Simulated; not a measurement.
# S4GeHgCu2, PBE: a self-consistent calculation at fixed positions

Program: an electronic-structure code (development build), plane waves with its own PAW datasets. The cell is strained, with displaced atoms. It was generated, and needn't be a real material.

## Input

Lengths are in Å, energies in eV and positions fractional. Keys for the starting density, mixing and convergence are left out.

```yaml
crystal:
  lattice:
    - [0.01224, 5.52311, 0.023036]
    - [5.465579, 0.01224, -0.013151]
    - [2.751542, 2.745546, -5.235052]
  atoms:
    - { symbol: S, position: [0.395459, 0.399025, 0.740099] }
    - { symbol: S, position: [0.594027, 0.14004, 0.26253] }
    - { symbol: S, position: [0.868174, 0.870797, 0.728327] }
    - { symbol: S, position: [0.137992, 0.596069, 0.270115] }
    - { symbol: Ge, position: [0.49898, 0.498809, 0.002492] }
    - { symbol: Hg, position: [0.993758, 0.995429, 0.005181] }
    - { symbol: Cu, position: [0.743925, 0.254895, 0.502856] }
    - { symbol: Cu, position: [0.242797, 0.743865, 0.504972] }
kpoints:
  mp_grid: { grid: [4, 4, 4], shift: [0.0, 0.5, 0.0] }
magnetization:
  spin_polarized: false
scf:
  occupations: { method: fermi_dirac }
  lower_state_search: "off"
hamiltonian:
  pseudopotentials: { kind: paw }
  xc: pbe
basis:
  ecutwfc: 420
```

## Result

- Free energy: -34969.2568 eV per cell, -4371.1571 eV per atom (its zero depends on the PAW datasets)
- Energy extrapolated to zero smearing: -34969.2546 eV per cell
- Valence electrons: 96
- k-points at the start of the run: 32
- Spin: not polarised

Electrons near each atom are the smooth valence density's integral over a sphere (radii in Å: S 1.32, Ge 1.40, Hg 1.40, Cu 1.40). The spheres may overlap, only waves up to 11 Å⁻¹ are summed, and the values aren't ionic charges.

| Atom | Electrons |
|---|---|
| S 1 | 5.46 |
| S 2 | 5.47 |
| S 3 | 5.44 |
| S 4 | 5.46 |
| Ge 5 | 13.29 |
| Hg 6 | 18.70 |
| Cu 7 | 18.79 |
| Cu 8 | 18.83 |

Long-wave Fourier components of the smooth valence density, as its integral over the cell times exp(-iG·r), in electrons:

| h k l | d, Å | Re | Im |
|---|---|---|---|
| 0 0 1 | 5.240 | -7.45 | 0.12 |
| 1 0 0 | 4.903 | 3.49 | 0.23 |
| 1 0 1 | 4.869 | 3.11 | 0.46 |
| 0 1 1 | 4.856 | 4.21 | -0.04 |
| 0 1 0 | 4.836 | 2.16 | 0.07 |
| 1 1 1 | 3.894 | -6.32 | -0.14 |
| 1 -1 0 | 3.876 | -6.19 | -1.02 |
| 1 -1 -1 | 3.130 | 52.5 | -8.42 |
| 1 1 0 | 3.129 | 52.3 | 13.4 |
| 1 1 2 | 3.122 | 52.2 | -11.2 |
| 1 -1 1 | 3.102 | 51.9 | 10.7 |
| 1 0 -1 | 2.963 | 3.26 | 0.46 |
| 0 1 2 | 2.950 | 3.29 | -0.42 |
| 1 0 2 | 2.941 | 4.00 | 0.01 |

This state isn't known to be the ground state.
